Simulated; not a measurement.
# K6Au2S4, PBE with spin-orbit coupling: a self-consistent calculation at fixed positions

Program: an electronic-structure code (development build), plane waves with its own PAW datasets. The cell is a known structure type with other elements put in, then strained and with its atoms displaced. It was generated, and needn't be a real material.

## Input

Lengths are in Å, energies in eV and positions fractional. Keys for the starting density, mixing and convergence are left out.

```yaml
crystal:
  lattice:
    - [4.349175, 2.290176, 5.738901]
    - [-4.222165, 2.548769, 5.534923]
    - [0.287454, -5.006348, 5.708257]
  atoms:
    - { symbol: K, position: [0.9708, 0.534505, 0.25338] }
    - { symbol: K, position: [0.272745, 0.953945, 0.53826] }
    - { symbol: K, position: [0.530306, 0.237757, 0.968986] }
    - { symbol: K, position: [0.049759, 0.464173, 0.748385] }
    - { symbol: K, position: [0.746198, 0.052551, 0.460131] }
    - { symbol: K, position: [0.454141, 0.755891, 0.034852] }
    - { symbol: Au, position: [0.00142, 0.01271, 0.997596] }
    - { symbol: Au, position: [0.491553, 0.488094, 0.513482] }
    - { symbol: S, position: [0.146134, 0.137382, 0.124752] }
    - { symbol: S, position: [0.380367, 0.366544, 0.345433] }
    - { symbol: S, position: [0.86285, 0.87037, 0.870996] }
    - { symbol: S, position: [0.638044, 0.623141, 0.633086] }
kpoints:
  mp_grid: { grid: [3, 3, 3], shift: [0.0, 0.5, 0.0] }
magnetization:
  noncollinear: true
  spin_orbit: true
scf:
  occupations: { method: gaussian, width: 0.2921 }
hamiltonian:
  pseudopotentials: { kind: paw_fr }
  xc: pbe
basis:
  ecutwfc: 420
```

## Result

- Free energy: -39220.1376 eV per cell, -3268.3448 eV per atom (its zero depends on the PAW datasets)
- Energy extrapolated to zero smearing: -39220.1376 eV per cell
- Valence electrons: 116
- k-points at the start of the run: 14
- Spin: spinor wavefunctions, with every site's spin moment under 0.01 μB

Electrons near each atom are the smooth valence density's integral over a sphere (radii in Å: K 1.40, Au 1.40, S 1.32). The spheres may overlap, only waves up to 11 Å⁻¹ are summed, and the values aren't ionic charges.

| Atom | Electrons |
|---|---|
| K 1 | 7.86 |
| K 2 | 7.85 |
| K 3 | 7.89 |
| K 4 | 7.86 |
| K 5 | 7.85 |
| K 6 | 7.87 |
| Au 7 | 18.04 |
| Au 8 | 18.05 |
| S 9 | 5.45 |
| S 10 | 5.42 |
| S 11 | 5.38 |
| S 12 | 5.41 |

Long-wave Fourier components of the smooth valence density, as its integral over the cell times exp(-iG·r), in electrons:

| h k l | d, Å | Re | Im |
|---|---|---|---|
| 0 0 1 | 6.838 | 0.86 | 1.13 |
| 0 1 0 | 6.813 | 0.24 | -3.43 |
| 1 0 0 | 6.724 | -1.94 | -2.43 |
| 1 0 1 | 5.813 | 23.9 | -1.44 |
| 1 1 1 | 5.655 | -0.32 | -1.26 |
| 1 1 0 | 5.535 | 21.9 | 1.54 |
| 0 1 1 | 5.417 | 23.2 | -1.10 |
| 0 1 -1 | 4.395 | 31.1 | 0.54 |
| 1 -1 0 | 4.276 | 26.0 | 0.82 |
| 1 0 -1 | 4.173 | 28.4 | -0.05 |
| 1 -1 1 | 3.753 | 1.16 | 2.89 |
| 1 1 2 | 3.709 | 19.1 | -2.77 |
| 2 1 1 | 3.709 | 19.1 | -0.64 |
| 1 2 1 | 3.627 | 18.6 | 0.82 |

This state isn't known to be the ground state.
